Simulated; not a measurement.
# W4Bi2Cu2O16, PBE: a self-consistent calculation at fixed positions

Program: an electronic-structure code (development build), plane waves with its own PAW datasets. The cell is a slab in vacuum. It was generated, and needn't be a real material.

## Input

Lengths are in Å, energies in eV and positions fractional. Keys for the starting density, mixing and convergence are left out.

```yaml
crystal:
  lattice:
    - [5.154214, 0.0, 0.0]
    - [-0.375108, 6.361546, 0.0]
    - [0.0, 0.0, 26.23949297]
  atoms:
    - { symbol: W, position: [0.213364, 0.893536, 0.37411878] }
    - { symbol: W, position: [0.760395, 0.502266, 0.57737523] }
    - { symbol: W, position: [0.724925, 0.24418, 0.36753328] }
    - { symbol: W, position: [0.26131, 0.855304, 0.56893506] }
    - { symbol: Bi, position: [0.248634, 0.374787, 0.46986813] }
    - { symbol: Bi, position: [0.773876, 0.984982, 0.67458589] }
    - { symbol: Cu, position: [0.755218, 0.877355, 0.47114357] }
    - { symbol: Cu, position: [0.276523, 0.49143, 0.67606081] }
    - { symbol: O, position: [0.930687, 0.947037, 0.4102429] }
    - { symbol: O, position: [0.459808, 0.558101, 0.61157097] }
    - { symbol: O, position: [0.346011, 0.704896, 0.42021489] }
    - { symbol: O, position: [0.87713, 0.315547, 0.62341526] }
    - { symbol: O, position: [0.060668, 0.735796, 0.32393919] }
    - { symbol: O, position: [0.596849, 0.360449, 0.52566062] }
    - { symbol: O, position: [0.040317, 0.143287, 0.32539248] }
    - { symbol: O, position: [0.56726, 0.748809, 0.53000048] }
    - { symbol: O, position: [0.586617, 0.444264, 0.32463058] }
    - { symbol: O, position: [0.125225, 0.065792, 0.5250886] }
    - { symbol: O, position: [0.825413, 0.439216, 0.41369669] }
    - { symbol: O, position: [0.372821, 0.047474, 0.61542133] }
    - { symbol: O, position: [0.535732, 0.976498, 0.33225759] }
    - { symbol: O, position: [0.06612, 0.584107, 0.53474653] }
    - { symbol: O, position: [0.428649, 0.158463, 0.41116263] }
    - { symbol: O, position: [0.969089, 0.763855, 0.61218786] }
kpoints:
  mp_grid: { grid: [4, 3, 1], shift: [0.0, 0.0, 0.0] }
magnetization:
  spin_polarized: false
scf:
  occupations: { method: gaussian, width: 0.1277 }
  lower_state_search: "off"
hamiltonian:
  pseudopotentials: { kind: paw }
  xc: pbe
efield:
  axis: 3
  dipole_correction: true
basis:
  ecutwfc: 420
```

## Result

- Free energy: -88652.0874 eV per cell, -3693.8370 eV per atom (its zero depends on the PAW datasets)
- Energy extrapolated to zero smearing: -88652.0088 eV per cell
- Valence electrons: 220
- k-points at the start of the run: 7
- Spin: not polarised

Electrons near each atom are the smooth valence density's integral over a sphere (radii in Å: W 1.40, Bi 1.40, Cu 1.40, O 0.95). The spheres may overlap, only waves up to 11 Å⁻¹ are summed, and the values aren't ionic charges.

| Atom | Electrons |
|---|---|
| W 1 | 13.42 |
| W 2 | 13.46 |
| W 3 | 13.06 |
| W 4 | 12.99 |
| Bi 5 | 12.46 |
| Bi 6 | 12.47 |
| Cu 7 | 18.42 |
| Cu 8 | 18.09 |
| O 9 | 5.82 |
| O 10 | 5.74 |
| O 11 | 5.64 |
| O 12 | 5.67 |
| O 13 | 5.53 |
| O 14 | 5.71 |
| O 15 | 5.45 |
| O 16 | 5.66 |
| O 17 | 5.47 |
| O 18 | 5.58 |
| O 19 | 5.68 |
| O 20 | 5.66 |
| O 21 | 5.55 |
| O 22 | 5.72 |
| O 23 | 5.73 |
| O 24 | 5.71 |

Long-wave Fourier components of the smooth valence density, as the integral over the cell of the density times exp(-iG·r), in electrons:

| h k l | d, Å | Re | Im |
|---|---|---|---|
| 0 0 1 | 26.239 | -165 | 2.65 |
| 0 0 2 | 13.120 | 48.3 | -0.91 |
| 0 0 3 | 8.746 | 36.5 | -2.53 |
| 0 0 4 | 6.560 | -41.5 | 1.71 |
| 0 1 0 | 6.362 | 3.43 | 11.9 |
| 0 1 1 | 6.182 | -10.5 | -32.7 |
| 0 1 -1 | 6.182 | 4.66 | 7.80 |
| 0 1 2 | 5.724 | 12.6 | 39.4 |
| 0 1 -2 | 5.724 | -10.5 | -13.2 |
| 0 0 5 | 5.248 | 0.13 | 3.68 |
| 1 0 0 | 5.145 | -0.55 | -0.05 |
| 0 1 3 | 5.145 | -8.72 | -27.7 |
| 0 1 -3 | 5.145 | 12.8 | 4.83 |
| 1 0 1 | 5.049 | 7.82 | -3.65 |

This state isn't known to be the ground state.
